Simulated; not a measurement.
# NiMn3N, r2SCAN: a self-consistent calculation at fixed positions

Program: an electronic-structure code (development build), plane waves with its own PAW datasets. The cell is strained, with displaced atoms. It was generated, and needn't be a real material.

## Input

Lengths are in Å, energies in eV and positions fractional. Keys for the starting density, mixing and convergence are left out.

```yaml
crystal:
  lattice:
    - [3.866163, -0.048282, 0.016502]
    - [-0.048282, 3.868724, -0.066853]
    - [0.016502, -0.066853, 3.890103]
  atoms:
    - { symbol: Ni, position: [0.051178, 0.949312, 0.019733] }
    - { symbol: Mn, position: [0.997865, 0.521885, 0.556407] }
    - { symbol: Mn, position: [0.461043, 0.003608, 0.50257] }
    - { symbol: Mn, position: [0.468242, 0.417324, 0.004215] }
    - { symbol: "N", position: [0.471828, 0.512027, 0.497956] }
kpoints:
  mp_grid: { grid: [5, 5, 5], shift: [0.5, 0.0, 0.5] }
magnetization:
  spin_polarized: false
scf:
  occupations: { method: fermi_dirac }
  lower_state_search: "off"
hamiltonian:
  pseudopotentials: { kind: paw }
  xc: r2scan
basis:
  ecutwfc: 500
```

## Result

- Free energy: -17939.8127 eV per cell, -3587.9625 eV per atom (its zero depends on the PAW datasets)
- Energy extrapolated to zero smearing: -17939.6786 eV per cell
- Valence electrons: 68
- k-points at the start of the run: 63
- Spin: not polarised

Electrons near each atom are the smooth valence density's integral over a sphere (radii in Å: Ni 1.38, Mn 1.40, N 1.02). The spheres may overlap, only waves up to 11 Å⁻¹ are summed, and the values aren't ionic charges.

| Atom | Electrons |
|---|---|
| Ni 1 | 17.65 |
| Mn 2 | 15.00 |
| Mn 3 | 15.07 |
| Mn 4 | 14.94 |
| N 5 | 5.20 |

Long-wave Fourier components of the smooth valence density, as the integral over the cell of the density times exp(-iG·r), in electrons:

| h k l | d, Å | Re | Im |
|---|---|---|---|
| 0 0 1 | 3.888 | 0.00 | 2.11 |
| 0 1 0 | 3.866 | 0.33 | 0.47 |
| 1 0 0 | 3.865 | -0.72 | -10.6 |
| 0 1 -1 | 2.790 | 6.23 | 2.36 |
| 1 -1 0 | 2.768 | 3.54 | -14.2 |
| 1 0 1 | 2.752 | 5.40 | -1.18 |
| 1 0 -1 | 2.731 | 6.51 | -5.24 |
| 1 1 0 | 2.700 | 4.10 | 5.74 |
| 0 1 1 | 2.696 | 5.95 | -6.52 |
| 1 -1 1 | 2.288 | 30.3 | -11.2 |
| 1 1 -1 | 2.237 | 31.1 | 10.6 |
| 1 -1 -1 | 2.223 | 30.5 | -2.29 |
| 1 1 1 | 2.199 | 30.2 | 1.41 |
| 0 0 2 | 1.944 | 31.9 | -7.76 |

This state isn't known to be the ground state. Spin polarisation was switched off, and a magnetic state may lie much lower.
